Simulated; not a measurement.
# Mg2S2, PBE: a self-consistent calculation at fixed positions

Program: an electronic-structure code (development build), plane waves with its own PAW datasets. The cell is a known structure type with other elements put in, at an estimated volume. It was generated, and needn't be a real material.

## Input

Lengths are in Å, energies in eV and positions fractional. Keys for the starting density, mixing and convergence are left out.

```yaml
crystal:
  lattice:
    - [1.964747, 3.403039, 0.0]
    - [-1.964747, 3.403039, 0.0]
    - [0.0, 0.0, 6.407479]
  atoms:
    - { symbol: Mg, position: [0.33333, 0.33334, 0.0] }
    - { symbol: Mg, position: [0.66666, 0.66667, 0.5] }
    - { symbol: S, position: [0.33333, 0.33334, 0.37679] }
    - { symbol: S, position: [0.66666, 0.66667, 0.87679] }
kpoints:
  mp_grid: { grid: [5, 5, 3], shift: [0.0, 0.0, 0.0] }
magnetization:
  spin_polarized: false
scf:
  occupations: { method: gaussian, width: 0.1596 }
  lower_state_search: "off"
hamiltonian:
  pseudopotentials: { kind: paw }
  xc: pbe
basis:
  ecutwfc: 420
```

## Result

- Free energy: -5657.3734 eV per cell, -1414.3433 eV per atom (its zero depends on the PAW datasets)
- Energy extrapolated to zero smearing: -5657.3734 eV per cell
- Valence electrons: 32
- k-points at the start of the run: 10
- Spin: not polarised

Electrons near each atom are the smooth valence density's integral over a sphere (radii in Å: Mg 1.40, S 1.32). The spheres may overlap, only waves up to 11 Å⁻¹ are summed, and the values aren't ionic charges.

| Atom | Electrons |
|---|---|
| Mg 1 | 9.19 |
| Mg 2 | 9.19 |
| S 3 | 5.51 |
| S 4 | 5.51 |

Long-wave Fourier components of the smooth valence density, as its integral over the cell times exp(-iG·r), in electrons:

| h k l | d, Å | Re | Im |
|---|---|---|---|
| 1 1 0 | 3.403 | -10.8 | 0.00 |
| 0 1 0 | 3.403 | -10.8 | 0.00 |
| 1 0 0 | 3.403 | -10.8 | 0.00 |
| 0 0 2 | 3.204 | 14.7 | 6.10 |
| 0 1 1 | 3.006 | -3.31 | -8.90 |
| 0 1 -1 | 3.006 | 3.31 | -8.90 |
| 1 0 1 | 3.006 | -3.31 | -8.90 |
| 1 0 -1 | 3.006 | 3.31 | -8.90 |
| 1 1 1 | 3.006 | 3.31 | 8.90 |
| 1 1 -1 | 3.006 | -3.31 | 8.90 |
| 0 1 2 | 2.333 | -6.37 | -1.45 |
| 0 1 -2 | 2.333 | -6.37 | 1.45 |
| 1 0 2 | 2.333 | -6.37 | -1.45 |
| 1 0 -2 | 2.333 | -6.37 | 1.45 |

This state isn't known to be the ground state.
